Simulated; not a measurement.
# Pt5FPd, PBE: a self-consistent calculation at fixed positions

Program: an electronic-structure code (development build), plane waves with its own PAW datasets. The cell is a crystal's, with a point defect. It was generated, and needn't be a real material.

## Input

Lengths are in Å, energies in eV and positions fractional. Keys for the starting density, mixing and convergence are left out.

```yaml
crystal:
  lattice:
    - [5.02873, 0.005645, 0.093985]
    - [-2.509476, 4.704568, -0.058888]
    - [0.075996, -0.011107, 4.216491]
  atoms:
    - { symbol: Pt, position: [0.542486, 0.035664, 0.501814] }
    - { symbol: Pt, position: [0.475318, 0.479211, 0.510057] }
    - { symbol: Pt, position: [0.967699, 0.486655, 0.48485] }
    - { symbol: Pt, position: [0.362967, 0.706621, 0.011244] }
    - { symbol: Pt, position: [0.63912, 0.323714, 0.004236] }
    - { symbol: F, position: [0.042875, 0.02618, 0.958472] }
    - { symbol: Pd, position: [0.067388, 0.997357, 0.597541] }
kpoints:
  mp_grid: { grid: [4, 4, 4], shift: [0.0, 0.0, 0.5] }
magnetization:
  spin_polarized: false
scf:
  occupations: { method: fermi_dirac }
  lower_state_search: "off"
hamiltonian:
  pseudopotentials: { kind: paw }
  xc: pbe
basis:
  ecutwfc: 420
```

## Result

- Free energy: -70386.4734 eV per cell, -10055.2105 eV per atom (its zero depends on the PAW datasets)
- Energy extrapolated to zero smearing: -70386.3739 eV per cell
- Valence electrons: 115
- k-points at the start of the run: 32
- Spin: not polarised

Electrons near each atom are the smooth valence density's integral over a sphere (radii in Å: Pt 1.40, F 0.96, Pd 1.40). The spheres may overlap, only waves up to 11 Å⁻¹ are summed, and the values aren't ionic charges.

| Atom | Electrons |
|---|---|
| Pt 1 | 17.70 |
| Pt 2 | 17.57 |
| Pt 3 | 17.55 |
| Pt 4 | 17.09 |
| Pt 5 | 17.35 |
| F 6 | 7.15 |
| Pd 7 | 19.13 |

Long-wave Fourier components of the smooth valence density, as its integral over the cell times exp(-iG·r), in electrons:

| h k l | d, Å | Re | Im |
|---|---|---|---|
| 0 1 0 | 4.707 | -4.05 | -6.08 |
| 1 0 0 | 4.438 | -12.7 | -3.07 |
| 1 -1 0 | 4.430 | -8.16 | -8.68 |
| 0 0 1 | 4.214 | -19.2 | 8.07 |
| 0 1 -1 | 3.148 | -1.94 | -4.46 |
| 0 1 1 | 3.132 | -0.65 | 13.7 |
| 1 -1 1 | 3.108 | 0.17 | 13.0 |
| 1 0 1 | 3.103 | -4.18 | 5.67 |
| 1 0 -1 | 3.011 | -10.1 | -7.02 |
| 1 -1 -1 | 3.002 | -6.29 | -6.35 |
| 1 1 0 | 2.665 | 23.5 | -3.57 |
| 1 -2 0 | 2.659 | 23.5 | -1.16 |
| 2 -1 0 | 2.513 | 19.5 | -14.9 |
| 0 2 0 | 2.354 | 24.8 | 1.01 |

This state isn't known to be the ground state.
